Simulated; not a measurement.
# Mg2In2, PBE: a self-consistent calculation at fixed positions

Program: an electronic-structure code (development build), plane waves with its own PAW datasets. The cell is disordered. It was generated, and needn't be a real material.

## Input

Lengths are in Å, energies in eV and positions fractional. Keys for the starting density, mixing and convergence are left out.

```yaml
crystal:
  lattice:
    - [4.009825, -0.837388, -0.458178]
    - [-0.544087, 4.414187, 0.560589]
    - [0.012302, 0.52745, 5.657071]
  atoms:
    - { symbol: Mg, position: [0.726363, 0.343599, 0.363271] }
    - { symbol: Mg, position: [0.361051, 0.669947, 0.995789] }
    - { symbol: In, position: [0.060849, 0.995335, 0.211348] }
    - { symbol: In, position: [0.694974, 0.322602, 0.841416] }
kpoints:
  mp_grid: { grid: [5, 4, 3], shift: [0.5, 0.5, 0.5] }
magnetization:
  spin_polarized: false
scf:
  occupations: { method: fermi_dirac }
  lower_state_search: "off"
hamiltonian:
  pseudopotentials: { kind: paw }
  xc: pbe
basis:
  ecutwfc: 420
```

## Result

- Free energy: -15041.9496 eV per cell, -3760.4874 eV per atom (its zero depends on the PAW datasets)
- Energy extrapolated to zero smearing: -15041.9256 eV per cell
- Valence electrons: 46
- k-points at the start of the run: 30
- Spin: not polarised

Electrons near each atom are the smooth valence density's integral over a sphere (radii in Å: Mg 1.40, In 1.40). The spheres may overlap, only waves up to 11 Å⁻¹ are summed, and the values aren't ionic charges.

| Atom | Electrons |
|---|---|
| Mg 1 | 9.05 |
| Mg 2 | 9.11 |
| In 3 | 11.65 |
| In 4 | 11.60 |

Long-wave Fourier components of the smooth valence density, as the integral over the cell of the density times exp(-iG·r), in electrons:

| h k l | d, Å | Re | Im |
|---|---|---|---|
| 0 0 1 | 5.538 | 11.5 | -7.81 |
| 0 1 0 | 4.155 | -3.03 | -7.89 |
| 1 0 0 | 3.881 | -0.80 | 6.93 |
| 0 1 1 | 3.666 | 0.96 | -2.02 |
| 1 -1 0 | 3.424 | -6.33 | -7.49 |
| 1 0 -1 | 3.273 | 0.05 | 2.02 |
| 1 -1 -1 | 3.224 | 1.78 | 13.8 |
| 1 0 1 | 3.091 | -7.04 | -15.3 |
| 0 1 -1 | 3.062 | -2.23 | 13.8 |
| 0 0 2 | 2.769 | -3.23 | 10.1 |
| 1 -1 1 | 2.676 | -2.38 | -0.29 |
| 0 1 2 | 2.531 | 3.22 | -0.52 |
| 1 1 0 | 2.474 | 24.1 | -6.80 |
| 1 -1 -2 | 2.409 | -11.5 | 21.6 |

This state isn't known to be the ground state.
